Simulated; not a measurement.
# NiBr2, HSE06: a self-consistent calculation at fixed positions

Program: an electronic-structure code (development build), plane waves with its own PAW datasets. The cell is a known structure type with other elements put in, at an estimated volume. It was generated, and needn't be a real material.

## Input

Lengths are in Å, energies in eV and positions fractional. Keys for the starting density, mixing and convergence are left out.

```yaml
crystal:
  lattice:
    - [1.859967, 3.221555, 0.0]
    - [-1.859967, 3.221555, 0.0]
    - [0.0, 0.0, 6.024226]
  atoms:
    - { symbol: Ni, position: [0.0, 0.0, 0.0], spin: 2.0 }
    - { symbol: Br, position: [0.3333, 0.3334, 0.25] }
    - { symbol: Br, position: [0.6667, 0.6666, 0.75] }
kpoints:
  mp_grid: { grid: [6, 6, 3], shift: [0, 0, 0] }
magnetization:
  spin_polarized: true
scf:
  occupations: { method: fermi_dirac, width: 0.0975 }
hamiltonian:
  pseudopotentials: { kind: paw }
  xc: hse06
basis:
  ecutwfc: 420
```

## Result

- Free energy: -11410.3885 eV per cell, -3803.4628 eV per atom (its zero depends on the PAW datasets)
- Energy extrapolated to zero smearing: -11410.3885 eV per cell
- Valence electrons: 32
- k-points at the start of the run: 34
- Spin: collinear
- Total spin moment of the cell: about 2.0 μB

Electrons near each atom are the smooth valence density's integral over a sphere (radii in Å: Ni 1.38, Br 1.40). The spheres may overlap, only waves up to 11 Å⁻¹ are summed, and the values aren't ionic charges. The spin moments are the program's own, from other spheres that don't overlap.

| Atom | Electrons | Spin moment, μB |
|---|---|---|
| Ni 1 | 17.00 | 1.67 |
| Br 2 | 6.10 | 0.14 |
| Br 3 | 6.10 | 0.14 |

Long-wave Fourier components of the smooth valence density, as the integral over the cell of the density times exp(-iG·r), in electrons:

| h k l | d, Å | Re | Im |
|---|---|---|---|
| 0 0 1 | 6.024 | 16.4 | 0.00 |
| 0 1 0 | 3.222 | 10.6 | 0.00 |
| 1 0 0 | 3.222 | 10.6 | 0.00 |
| 1 1 0 | 3.222 | 10.6 | 0.00 |
| 0 0 2 | 3.012 | 7.74 | 0.00 |
| 0 1 1 | 2.841 | 8.62 | 0.00 |
| 0 1 -1 | 2.841 | 17.5 | 0.00 |
| 1 0 1 | 2.841 | 8.62 | 0.00 |
| 1 0 -1 | 2.841 | 17.5 | 0.00 |
| 1 1 1 | 2.841 | 17.5 | 0.00 |
| 1 1 -1 | 2.841 | 8.62 | 0.00 |
| 0 1 2 | 2.200 | 12.4 | 0.00 |
| 0 1 -2 | 2.200 | 12.5 | 0.00 |
| 1 0 2 | 2.200 | 12.4 | 0.00 |

This state isn't known to be the ground state.
